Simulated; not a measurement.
# BaHgAg2S4, PBE: a self-consistent calculation at fixed positions

Program: an electronic-structure code (development build), plane waves with its own PAW datasets. The cell is a known structure type with other elements put in, then strained and with its atoms displaced. It was generated, and needn't be a real material.

## Input

Lengths are in Å, energies in eV and positions fractional. Keys for the starting density, mixing and convergence are left out.

```yaml
crystal:
  lattice:
    - [-3.635542, 4.06741, 3.399814]
    - [3.66234, -4.138031, 3.511314]
    - [3.655437, 4.155499, -3.483449]
  atoms:
    - { symbol: Ba, position: [0.9561, 0.020363, 0.993692] }
    - { symbol: Hg, position: [0.481551, 0.031536, 0.508384] }
    - { symbol: Ag, position: [0.204704, 0.494453, 0.738244] }
    - { symbol: Ag, position: [0.859282, 0.528902, 0.342344] }
    - { symbol: S, position: [0.516991, 0.393649, 0.527252] }
    - { symbol: S, position: [0.861848, 0.02156, 0.507058] }
    - { symbol: S, position: [0.485903, 0.997139, 0.84213] }
    - { symbol: S, position: [0.126075, 0.630379, 0.124602] }
kpoints:
  mp_grid: { grid: [4, 4, 4], shift: [0.5, 0.0, 0.5] }
magnetization:
  spin_polarized: false
scf:
  occupations: { method: fermi_dirac }
  lower_state_search: "off"
hamiltonian:
  pseudopotentials: { kind: paw }
  xc: pbe
basis:
  ecutwfc: 420
```

## Result

- Free energy: -38554.7548 eV per cell, -4819.3443 eV per atom (its zero depends on the PAW datasets)
- Energy extrapolated to zero smearing: -38554.6673 eV per cell
- Valence electrons: 92
- k-points at the start of the run: 32
- Spin: not polarised

Electrons near each atom are the smooth valence density's integral over a sphere (radii in Å: Ba 1.40, Hg 1.40, Ag 1.40, S 1.32). The spheres may overlap, only waves up to 11 Å⁻¹ are summed, and the values aren't ionic charges.

| Atom | Electrons |
|---|---|
| Ba 1 | 7.34 |
| Hg 2 | 18.97 |
| Ag 3 | 17.94 |
| Ag 4 | 17.88 |
| S 5 | 5.36 |
| S 6 | 5.27 |
| S 7 | 5.35 |
| S 8 | 5.30 |

Long-wave Fourier components of the smooth valence density, as its integral over the cell times exp(-iG·r), in electrons:

| h k l | d, Å | Re | Im |
|---|---|---|---|
| 0 0 1 | 5.479 | -23.9 | 5.47 |
| 1 -1 0 | 5.453 | -25.5 | -0.81 |
| 0 1 -1 | 5.344 | -6.66 | 2.77 |
| 1 0 0 | 5.237 | 1.67 | -2.83 |
| 0 1 0 | 5.043 | -7.00 | -1.76 |
| 1 0 -1 | 5.005 | -5.76 | 2.85 |
| 1 -1 1 | 4.111 | -11.1 | 13.9 |
| 1 -1 -1 | 3.659 | 36.7 | 9.52 |
| 1 1 -1 | 3.455 | 35.6 | -0.03 |
| 0 1 -2 | 3.205 | 35.3 | 0.15 |
| 1 -2 1 | 3.204 | 35.6 | -6.57 |
| 1 0 1 | 3.169 | 32.0 | -14.1 |
| 2 -1 0 | 3.149 | 28.7 | 9.53 |
| 1 -2 0 | 3.023 | -1.31 | 2.20 |

This state isn't known to be the ground state.
